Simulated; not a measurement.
# Si4La2, a composed functional: a self-consistent calculation at fixed positions

Program: an electronic-structure code (development build), plane waves with its own PAW datasets. The cell is strained, with displaced atoms. It was generated, and needn't be a real material.

## Input

Lengths are in Å, energies in eV and positions fractional. Keys for the starting density, mixing and convergence are left out.

```yaml
crystal:
  lattice:
    - [-0.022689, 4.235608, 0.054136]
    - [4.168006, -0.022689, 0.023226]
    - [2.035359, 2.01952, -6.625491]
  atoms:
    - { symbol: Si, position: [0.386308, 0.416792, 0.197797] }
    - { symbol: Si, position: [0.136713, 0.653359, 0.680242] }
    - { symbol: Si, position: [0.345526, 0.848864, 0.314427] }
    - { symbol: Si, position: [0.586702, 0.579692, 0.830679] }
    - { symbol: La, position: [0.987688, 0.98707, 0.021153] }
    - { symbol: La, position: [0.772318, 0.252253, 0.485791] }
kpoints:
  mp_grid: { grid: [3, 3, 2], shift: [0, 0, 0] }
magnetization:
  spin_polarized: false
scf:
  occupations: { method: fermi_dirac }
hamiltonian:
  pseudopotentials: { kind: paw }
  xc:
    exchange: pbe
    correlation: pbe
    exx: { coeff: 0.268, omega: 0.213 }
basis:
  ecutwfc: 420
```

## Result

The hybrid ran on the mesh above. Its free energy and density were then corrected to a 5×5×3 mesh, by adding the change that a PBE run showed between the two meshes.

- Free energy: -15058.1998 eV per cell, -2509.7000 eV per atom (its zero depends on the PAW datasets)
- Valence electrons: 38
- k-points at the start of the run: 10
- Spin: not polarised

Electrons near each atom are the smooth valence density's integral over a sphere (radii in Å: Si 1.40, La 1.40). The spheres may overlap, only waves up to 11 Å⁻¹ are summed, and the values aren't ionic charges.

| Atom | Electrons |
|---|---|
| Si 1 | 3.88 |
| Si 2 | 3.59 |
| Si 3 | 3.87 |
| Si 4 | 3.58 |
| La 5 | 8.33 |
| La 6 | 8.34 |

Long-wave Fourier components of the smooth valence density, as its integral over the cell times exp(-iG·r), in electrons:

| h k l | d, Å | Re | Im |
|---|---|---|---|
| 0 0 1 | 6.662 | -0.08 | -2.23 |
| 1 0 0 | 4.066 | 3.85 | 3.01 |
| 1 0 1 | 4.006 | 1.95 | -2.79 |
| 0 1 0 | 3.991 | 2.48 | -2.33 |
| 0 1 1 | 3.965 | 2.44 | 2.54 |
| 0 0 2 | 3.331 | 5.27 | -0.11 |
| 1 0 -1 | 3.105 | 3.70 | -3.70 |
| 0 1 -1 | 3.057 | 4.64 | 5.40 |
| 1 0 2 | 3.026 | 4.00 | 3.40 |
| 0 1 2 | 3.022 | 5.10 | -5.02 |
| 1 -1 0 | 2.987 | 0.01 | 0.50 |
| 1 1 1 | 2.954 | 0.03 | 0.21 |
| 1 -1 -1 | 2.736 | 7.49 | -0.18 |
| 1 1 0 | 2.727 | 7.54 | 0.10 |

This state isn't known to be the ground state.
